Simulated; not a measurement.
# Eu2Nb2O6, PBE: a self-consistent calculation at fixed positions

Program: an electronic-structure code (development build), plane waves with its own PAW datasets. The cell matches entry 1561460 of the Crystallography Open Database, at 1.012 times its volume per atom.

## Input

Lengths are in Å, energies in eV and positions fractional. Keys for the starting density, mixing and convergence are left out.

```yaml
crystal:
  lattice:
    - [-2.846427, 4.023984, 2.8547]
    - [5.692853, 0.0, 0.0]
    - [2.846427, 4.023984, -2.8547]
  atoms:
    - { symbol: Eu, position: [0.2483, 0.9983, 0.2517] }
    - { symbol: Eu, position: [0.7517, 0.0017, 0.7483] }
    - { symbol: Nb, position: [0.5, 0.5, 0.5] }
    - { symbol: Nb, position: [0.0, 0.5, 0.0] }
    - { symbol: O, position: [0.716, 0.466, 0.784] }
    - { symbol: O, position: [0.284, 0.534, 0.216] }
    - { symbol: O, position: [0.23, 0.5, 0.73] }
    - { symbol: O, position: [0.77, 0.0, 0.27] }
    - { symbol: O, position: [0.77, 0.5, 0.27] }
    - { symbol: O, position: [0.23, 0.0, 0.73] }
kpoints:
  mp_grid: { grid: [4, 5, 4], shift: [0.0, 0.5, 0.0] }
magnetization:
  spin_polarized: false
scf:
  occupations: { method: fermi_dirac }
  lower_state_search: "off"
hamiltonian:
  pseudopotentials: { kind: paw }
  xc: pbe
basis:
  ecutwfc: 420
```

## Result

- Free energy: -30041.5008 eV per cell, -3004.1501 eV per atom (its zero depends on the PAW datasets)
- Energy extrapolated to zero smearing: -30040.6795 eV per cell
- Valence electrons: 96
- k-points at the start of the run: 27
- Spin: not polarised

Electrons near each atom are the smooth valence density's integral over a sphere (radii in Å: Eu 1.40, Nb 1.40, O 0.95). The spheres may overlap, only waves up to 11 Å⁻¹ are summed, and the values aren't ionic charges.

| Atom | Electrons |
|---|---|
| Eu 1 | 14.72 |
| Eu 2 | 14.72 |
| Nb 3 | 12.05 |
| Nb 4 | 12.05 |
| O 5 | 5.75 |
| O 6 | 5.75 |
| O 7 | 5.74 |
| O 8 | 5.75 |
| O 9 | 5.74 |
| O 10 | 5.75 |

Long-wave Fourier components of the smooth valence density, as its integral over the cell times exp(-iG·r), in electrons:

| h k l | d, Å | Re | Im |
|---|---|---|---|
| 0 0 1 | 4.657 | -0.70 | 0.00 |
| 1 0 0 | 4.657 | 0.70 | 0.00 |
| 1 -1 -1 | 4.031 | -3.57 | 0.00 |
| 0 1 0 | 4.031 | -3.57 | 0.00 |
| 1 0 1 | 4.024 | 3.14 | 0.00 |
| 1 0 -1 | 2.855 | 21.8 | 0.00 |
| 0 1 2 | 2.848 | -22.7 | 0.00 |
| 2 -1 0 | 2.848 | -22.7 | 0.00 |
| 1 1 1 | 2.848 | -22.7 | 0.00 |
| 1 -1 1 | 2.848 | -22.7 | 0.00 |
| 1 -2 -1 | 2.846 | 22.5 | 0.00 |
| 1 -1 -2 | 2.433 | -3.51 | 0.00 |
| 2 -1 -1 | 2.433 | 3.51 | 0.00 |
| 0 1 -1 | 2.433 | -3.51 | 0.00 |

This state isn't known to be the ground state.
